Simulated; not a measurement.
# CuBe7S8, LDA +U: a self-consistent calculation at fixed positions

Program: an electronic-structure code (development build), plane waves with its own PAW datasets. The cell is a crystal's, with a point defect. It was generated, and needn't be a real material.

## Input

Lengths are in Å, energies in eV and positions fractional. Keys for the starting density, mixing and convergence are left out.

```yaml
crystal:
  lattice:
    - [0.0, 4.9247659, 4.9247659]
    - [4.9247659, 0.0, 4.9247659]
    - [4.9247659, 4.9247659, 0.0]
  atoms:
    - { symbol: Cu, position: [0.0, 0.0, 0.0], spin: 2.0 }
    - { symbol: Be, position: [0.0, 0.0, 0.5] }
    - { symbol: Be, position: [0.0, 0.5, 0.0] }
    - { symbol: Be, position: [0.0, 0.5, 0.5] }
    - { symbol: Be, position: [0.5, 0.0, 0.0] }
    - { symbol: Be, position: [0.5, 0.0, 0.5] }
    - { symbol: Be, position: [0.5, 0.5, 0.0] }
    - { symbol: Be, position: [0.5, 0.5, 0.5] }
    - { symbol: S, position: [0.125, 0.125, 0.125] }
    - { symbol: S, position: [0.125, 0.125, 0.625] }
    - { symbol: S, position: [0.125, 0.625, 0.125] }
    - { symbol: S, position: [0.125, 0.625, 0.625] }
    - { symbol: S, position: [0.625, 0.125, 0.125] }
    - { symbol: S, position: [0.625, 0.125, 0.625] }
    - { symbol: S, position: [0.625, 0.625, 0.125] }
    - { symbol: S, position: [0.625, 0.625, 0.625] }
kpoints:
  mp_grid: { grid: [3, 3, 3], shift: [0.0, 0.0, 0.0] }
magnetization:
  spin_polarized: true
scf:
  occupations: { method: gaussian, width: 0.0422 }
hamiltonian:
  pseudopotentials: { kind: paw }
  xc: lda
  hubbard:
    projectors: all-electron-ortho-atomic
    sites: [{ species: Cu, l: d, u_eff: 5.05 }]
basis:
  ecutwfc: 420
total_charge: 1
```

## Result

- Free energy: -14149.3696 eV per cell, -884.3356 eV per atom (its zero depends on the PAW datasets)
- Energy extrapolated to zero smearing: -14149.3648 eV per cell
- Valence electrons: 80
- k-points at the start of the run: 4
- Spin: collinear, with every site's spin moment under 0.01 μB

Electrons near each atom are the smooth valence density's integral over a sphere (radii in Å: Cu 1.40, Be 1.31, S 1.32). The spheres may overlap, only waves up to 11 Å⁻¹ are summed, and the values aren't ionic charges.

| Atom | Electrons |
|---|---|
| Cu 1 | 19.37 |
| Be 2 | 2.22 |
| Be 3 | 2.22 |
| Be 4 | 2.22 |
| Be 5 | 2.22 |
| Be 6 | 2.22 |
| Be 7 | 2.22 |
| Be 8 | 2.24 |
| S 9 | 5.48 |
| S 10 | 5.48 |
| S 11 | 5.48 |
| S 12 | 5.45 |
| S 13 | 5.48 |
| S 14 | 5.45 |
| S 15 | 5.45 |
| S 16 | 5.45 |

Eigenvalues of the Hubbard occupation matrices (spin up; spin down):

- Cu 1 3d: 0.95 0.95 0.95 0.99 0.99; 0.95 0.95 0.95 0.99 0.99

Long-wave Fourier components of the smooth valence density, as its integral over the cell times exp(-iG·r), in electrons:

| h k l | d, Å | Re | Im |
|---|---|---|---|
| 0 0 1 | 5.687 | 16.0 | 0.04 |
| 0 1 0 | 5.687 | 16.0 | 0.04 |
| 1 0 0 | 5.687 | 16.0 | 0.04 |
| 1 1 1 | 5.687 | 16.0 | -0.04 |
| 0 1 1 | 4.925 | 15.8 | 0.00 |
| 1 0 1 | 4.925 | 15.8 | 0.00 |
| 1 1 0 | 4.925 | 15.8 | 0.00 |
| 0 1 -1 | 3.482 | 14.7 | 0.00 |
| 1 0 -1 | 3.482 | 14.7 | 0.00 |
| 1 1 2 | 3.482 | 14.7 | 0.00 |
| 1 -1 0 | 3.482 | 14.7 | 0.00 |
| 1 2 1 | 3.482 | 14.7 | 0.00 |
| 2 1 1 | 3.482 | 14.7 | 0.00 |
| 1 1 -1 | 2.970 | 14.0 | -0.05 |

This state isn't known to be the ground state.
